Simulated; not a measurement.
# Zr2Cl8, r2SCAN: a self-consistent calculation at fixed positions

Program: an electronic-structure code (development build), plane waves with its own PAW datasets. The cell is a known structure type with other elements put in, at an estimated volume. It was generated, and needn't be a real material.

## Input

Lengths are in Å, energies in eV and positions fractional. Keys for the starting density, mixing and convergence are left out.

```yaml
crystal:
  lattice:
    - [-4.107082, 4.107082, 3.706572]
    - [4.107082, -4.107082, 3.706572]
    - [4.107082, 4.107082, -3.706572]
  atoms:
    - { symbol: Zr, position: [0.0, 0.0, 0.0] }
    - { symbol: Zr, position: [0.75, 0.25, 0.5] }
    - { symbol: Cl, position: [0.196, 0.916, 0.28] }
    - { symbol: Cl, position: [0.666, 0.886, 0.22] }
    - { symbol: Cl, position: [0.636, 0.916, 0.72] }
    - { symbol: Cl, position: [0.666, 0.446, 0.78] }
    - { symbol: Cl, position: [0.554, 0.334, 0.22] }
    - { symbol: Cl, position: [0.084, 0.804, 0.72] }
    - { symbol: Cl, position: [0.114, 0.334, 0.78] }
    - { symbol: Cl, position: [0.084, 0.364, 0.28] }
kpoints:
  mp_grid: { grid: [3, 3, 3], shift: [0.5, 0.5, 0.5] }
magnetization:
  spin_polarized: false
scf:
  occupations: { method: fermi_dirac, width: 0.0379 }
  lower_state_search: "off"
hamiltonian:
  pseudopotentials: { kind: paw }
  xc: r2scan
basis:
  ecutwfc: 500
```

## Result

- Free energy: -17077.6120 eV per cell, -1707.7612 eV per atom (its zero depends on the PAW datasets)
- Energy extrapolated to zero smearing: -17077.6120 eV per cell
- Valence electrons: 80
- k-points at the start of the run: 6
- Spin: not polarised

Electrons near each atom are the smooth valence density's integral over a sphere (radii in Å: Zr 1.40, Cl 1.28). The spheres may overlap, only waves up to 11 Å⁻¹ are summed, and the values aren't ionic charges.

| Atom | Electrons |
|---|---|
| Zr 1 | 9.92 |
| Zr 2 | 9.92 |
| Cl 3 | 6.27 |
| Cl 4 | 6.27 |
| Cl 5 | 6.27 |
| Cl 6 | 6.27 |
| Cl 7 | 6.27 |
| Cl 8 | 6.27 |
| Cl 9 | 6.27 |
| Cl 10 | 6.27 |

Long-wave Fourier components of the smooth valence density, as the integral over the cell of the density times exp(-iG·r), in electrons:

| h k l | d, Å | Re | Im |
|---|---|---|---|
| 0 1 0 | 5.503 | 10.3 | -10.3 |
| 0 1 -1 | 5.503 | 10.3 | 10.3 |
| 1 0 0 | 5.503 | 10.3 | 10.3 |
| 1 0 -1 | 5.503 | 10.3 | -10.3 |
| 1 -1 1 | 4.107 | 16.2 | 0.00 |
| 1 -1 -1 | 4.107 | 16.2 | 0.00 |
| 1 -2 0 | 3.292 | 1.68 | -1.68 |
| 1 -2 1 | 3.292 | 1.68 | 1.68 |
| 2 -1 0 | 3.292 | 1.68 | -1.68 |
| 0 1 1 | 3.292 | 1.68 | 1.68 |
| 0 1 -2 | 3.292 | 1.68 | -1.68 |
| 1 0 1 | 3.292 | 1.68 | -1.68 |
| 1 0 -2 | 3.292 | 1.68 | 1.68 |
| 2 -1 -1 | 3.292 | 1.68 | 1.68 |

This state isn't known to be the ground state.
